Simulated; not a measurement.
# Sn2Ni2Ru2, a composed functional: a self-consistent calculation at fixed positions

Program: an electronic-structure code (development build), plane waves with its own PAW datasets. The cell is a known structure type with other elements put in, at an estimated volume. It was generated, and needn't be a real material.

## Input

Lengths are in Å, energies in eV and positions fractional. Keys for the starting density, mixing and convergence are left out.

```yaml
crystal:
  lattice:
    - [2.122077, 3.675541, 0.0]
    - [-2.122077, 3.675541, 0.0]
    - [0.0, 0.0, 5.364941]
  atoms:
    - { symbol: Sn, position: [0.3333, 0.3334, 0.25] }
    - { symbol: Sn, position: [0.6666, 0.6667, 0.75] }
    - { symbol: Ni, position: [0.3333, 0.3334, 0.75] }
    - { symbol: Ni, position: [0.6666, 0.6667, 0.25] }
    - { symbol: Ru, position: [0.0, 0.0, 0.0] }
    - { symbol: Ru, position: [0.0, 0.0, 0.5] }
kpoints:
  mp_grid: { grid: [3, 3, 2], shift: [0, 0, 0] }
magnetization:
  spin_polarized: false
scf:
  occupations: { method: methfessel_paxton, width: 0.105 }
hamiltonian:
  pseudopotentials: { kind: paw }
  xc:
    exchange: hjs_pbesol
    correlation: pbesol
    exx: { coeff: 0.335, omega: 0.153 }
basis:
  ecutwfc: 420
```

## Result

The hybrid ran on the mesh above. Its free energy and density were then corrected to a 5×5×4 mesh, by adding the change that a PBEsol run showed between the two meshes.

- Free energy: -35280.4780 eV per cell, -5880.0797 eV per atom (its zero depends on the PAW datasets)
- Valence electrons: 96
- k-points at the start of the run: 8
- Spin: not polarised

Electrons near each atom are the smooth valence density's integral over a sphere (radii in Å: Sn 1.40, Ni 1.38, Ru 1.40). The spheres may overlap, only waves up to 11 Å⁻¹ are summed, and the values aren't ionic charges.

| Atom | Electrons |
|---|---|
| Sn 1 | 12.64 |
| Sn 2 | 12.64 |
| Ni 3 | 18.15 |
| Ni 4 | 18.15 |
| Ru 5 | 15.22 |
| Ru 6 | 15.22 |

Long-wave Fourier components of the smooth valence density, as its integral over the cell times exp(-iG·r), in electrons:

| h k l | d, Å | Re | Im |
|---|---|---|---|
| 0 1 0 | 3.675 | -1.82 | 0.01 |
| 1 0 0 | 3.675 | -1.82 | -0.01 |
| 1 1 0 | 3.675 | -1.80 | 0.00 |
| 0 1 1 | 3.032 | 9.67 | 0.00 |
| 0 1 -1 | 3.032 | -9.67 | 0.00 |
| 1 0 1 | 3.032 | 9.67 | 0.00 |
| 1 0 -1 | 3.032 | -9.67 | 0.00 |
| 1 1 1 | 3.032 | -9.67 | 0.00 |
| 1 1 -1 | 3.032 | 9.67 | 0.00 |
| 0 0 2 | 2.683 | -23.4 | 0.00 |
| 0 1 2 | 2.167 | 30.2 | -0.01 |
| 0 1 -2 | 2.167 | 30.2 | -0.01 |
| 1 0 2 | 2.167 | 30.2 | 0.01 |
| 1 0 -2 | 2.167 | 30.2 | 0.01 |

This state isn't known to be the ground state.
